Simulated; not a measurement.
# Sb8Rb8Mn8, PBE: a self-consistent calculation at fixed positions

Program: an electronic-structure code (development build), plane waves with its own PAW datasets. The cell is strained, with displaced atoms. It was generated, and needn't be a real material.

## Input

Lengths are in Å, energies in eV and positions fractional. Keys for the starting density, mixing and convergence are left out.

```yaml
crystal:
  lattice:
    - [9.911459, 4.767801, -0.123839]
    - [-0.074398, 9.684399, -0.234939]
    - [4.968634, -0.247284, 8.747266]
  atoms:
    - { symbol: Sb, position: [0.436218, 0.034203, 0.184091] }
    - { symbol: Sb, position: [0.423639, 0.542766, 0.168546] }
    - { symbol: Sb, position: [0.903851, 0.300455, 0.156789] }
    - { symbol: Sb, position: [0.922461, 0.790832, 0.218543] }
    - { symbol: Sb, position: [0.407658, 0.281841, 0.771675] }
    - { symbol: Sb, position: [0.331168, 0.828848, 0.852005] }
    - { symbol: Sb, position: [0.826068, 0.084202, 0.835584] }
    - { symbol: Sb, position: [0.816196, 0.541227, 0.835697] }
    - { symbol: Rb, position: [0.140251, 0.175549, 0.647878] }
    - { symbol: Rb, position: [0.152176, 0.690971, 0.687499] }
    - { symbol: Rb, position: [0.678335, 0.413967, 0.689278] }
    - { symbol: Rb, position: [0.65484, 0.944284, 0.679373] }
    - { symbol: Rb, position: [0.06553, 0.446233, 0.351156] }
    - { symbol: Rb, position: [0.059288, 0.962394, 0.352909] }
    - { symbol: Rb, position: [0.546706, 0.264386, 0.35677] }
    - { symbol: Rb, position: [0.569584, 0.733792, 0.349744] }
    - { symbol: Mn, position: [0.011161, 0.994734, 0.957835], spin: 4.5 }
    - { symbol: Mn, position: [0.978776, 0.532202, 0.003157], spin: 4.5 }
    - { symbol: Mn, position: [0.50125, 0.275695, 0.996017], spin: 4.5 }
    - { symbol: Mn, position: [0.510712, 0.700991, 0.004072], spin: 4.5 }
    - { symbol: Mn, position: [0.257301, 0.128288, 0.016258], spin: 4.5 }
    - { symbol: Mn, position: [0.251808, 0.653174, 0.999784], spin: 4.5 }
    - { symbol: Mn, position: [0.756846, 0.348422, 0.996055], spin: 4.5 }
    - { symbol: Mn, position: [0.738376, 0.886093, 0.003496], spin: 4.5 }
kpoints:
  mp_grid: { grid: [2, 2, 2], shift: [0.5, 0.0, 0.5] }
magnetization:
  spin_polarized: true
scf:
  occupations: { method: fermi_dirac }
hamiltonian:
  pseudopotentials: { kind: paw }
  xc: pbe
basis:
  ecutwfc: 420
```

## Result

- Free energy: -109205.4033 eV per cell, -4550.2251 eV per atom (its zero depends on the PAW datasets)
- Energy extrapolated to zero smearing: -109205.3791 eV per cell
- Valence electrons: 312
- k-points at the start of the run: 4
- Spin: collinear

Electrons near each atom are the smooth valence density's integral over a sphere (radii in Å: Sb 1.40, Rb 1.40, Mn 1.40). The spheres may overlap, only waves up to 11 Å⁻¹ are summed, and the values aren't ionic charges. The spin moments are the program's own, from other spheres that don't overlap.

| Atom | Electrons | Spin moment, μB |
|---|---|---|
| Sb 1 | 13.14 | 0.01 |
| Sb 2 | 13.30 | 0.00 |
| Sb 3 | 13.15 | 0.01 |
| Sb 4 | 13.09 | 0.00 |
| Sb 5 | 13.11 | 0.00 |
| Sb 6 | 13.24 | 0.00 |
| Sb 7 | 13.30 | 0.00 |
| Sb 8 | 13.25 | -0.01 |
| Rb 9 | 7.46 | 0.00 |
| Rb 10 | 7.47 | 0.01 |
| Rb 11 | 7.52 | 0.00 |
| Rb 12 | 7.51 | 0.00 |
| Rb 13 | 7.46 | -0.01 |
| Rb 14 | 7.47 | 0.00 |
| Rb 15 | 7.47 | 0.00 |
| Rb 16 | 7.46 | 0.00 |
| Mn 17 | 13.92 | 3.98 |
| Mn 18 | 13.75 | 4.26 |
| Mn 19 | 13.96 | 3.94 |
| Mn 20 | 14.11 | 3.73 |
| Mn 21 | 13.74 | -4.29 |
| Mn 22 | 13.96 | -3.87 |
| Mn 23 | 14.20 | -3.62 |
| Mn 24 | 13.85 | -4.07 |

Long-wave Fourier components of the smooth valence density, as the integral over the cell of the density times exp(-iG·r), in electrons:

| h k l | d, Å | Re | Im |
|---|---|---|---|
| 0 0 1 | 8.743 | 128 | 3.61 |
| 1 0 0 | 8.653 | -7.76 | 10.6 |
| 1 0 1 | 8.640 | -10.1 | 6.51 |
| 1 1 0 | 8.484 | 15.7 | -2.06 |
| 0 1 0 | 8.407 | -0.26 | -3.79 |
| 0 1 -1 | 7.148 | -12.6 | -0.81 |
| 1 1 1 | 6.804 | 15.0 | 1.93 |
| 1 1 -1 | 5.559 | 14.8 | -18.8 |
| 1 -1 1 | 5.464 | -3.30 | -7.44 |
| 0 1 1 | 5.353 | 4.99 | 8.16 |
| 2 1 1 | 5.344 | 5.70 | 4.03 |
| 1 0 -1 | 5.033 | -0.14 | 7.84 |
| 1 0 2 | 5.025 | -5.89 | 6.22 |
| 2 1 0 | 4.978 | 0.54 | -10.8 |

This state isn't known to be the ground state.
